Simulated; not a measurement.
# BH, a composed functional: a self-consistent calculation at fixed positions

Program: an electronic-structure code (development build), plane waves with its own PAW datasets. The system is an isolated atom, molecule or cluster in a periodic box.

## Input

Lengths are in Å, energies in eV and positions fractional. Keys for the starting density, mixing and convergence are left out.

```yaml
crystal:
  lattice:
    - [11.361473, 0.0, 0.0]
    - [0.0, 10.334374, 0.0]
    - [0.0, 0.0, 10.937568]
  atoms:
    - { symbol: B, position: [0.462902178, 0.508490871, 0.52362623], spin: 2.0 }
    - { symbol: H, position: [0.537097822, 0.491509129, 0.47637377], spin: 0.0 }
kpoints:
  mp_grid: { grid: [1, 1, 1], shift: [0.0, 0.0, 0.0] }
magnetization:
  spin_polarized: true
scf:
  occupations: { method: gaussian, width: 0.107 }
hamiltonian:
  pseudopotentials: { kind: paw }
  xc: { exchange: b88, correlation: none }
basis:
  ecutwfc: 420
```

## Result

- Free energy: -162.9513 eV per cell, -81.4756 eV per atom (its zero depends on the PAW datasets)
- Energy extrapolated to zero smearing: -162.9513 eV per cell
- Valence electrons: 4
- k-points at the start of the run: 1
- Spin: collinear, with every site's spin moment under 0.01 μB

Electrons near each atom are the smooth valence density's integral over a sphere (radii in Å: B 1.15, H 0.66). The spheres may overlap, only waves up to 11 Å⁻¹ are summed, and the values aren't ionic charges.

| Atom | Electrons |
|---|---|
| B 1 | 2.50 |
| H 2 | 0.99 |

Long-wave Fourier components of the smooth valence density, as its integral over the cell times exp(-iG·r), in electrons:

| h k l | d, Å | Re | Im |
|---|---|---|---|
| 1 0 0 | 11.361 | -3.61 | -0.56 |
| 0 0 1 | 10.938 | -3.70 | 0.36 |
| 0 1 0 | 10.334 | -3.74 | 0.13 |
| 1 0 1 | 7.880 | 3.56 | 0.19 |
| 1 0 -1 | 7.880 | 3.14 | 0.78 |
| 1 1 0 | 7.645 | 3.48 | 0.39 |
| 1 -1 0 | 7.645 | 3.30 | 0.60 |
| 0 1 1 | 7.512 | 3.44 | -0.43 |
| 0 1 -1 | 7.512 | 3.49 | 0.20 |
| 1 1 1 | 6.266 | -3.40 | -0.06 |
| 1 1 -1 | 6.266 | -3.06 | -0.61 |
| 1 -1 1 | 6.266 | -3.29 | -0.26 |
| 1 -1 -1 | 6.266 | -2.85 | -0.78 |
| 2 0 0 | 5.681 | 2.69 | 0.77 |

This state isn't known to be the ground state.
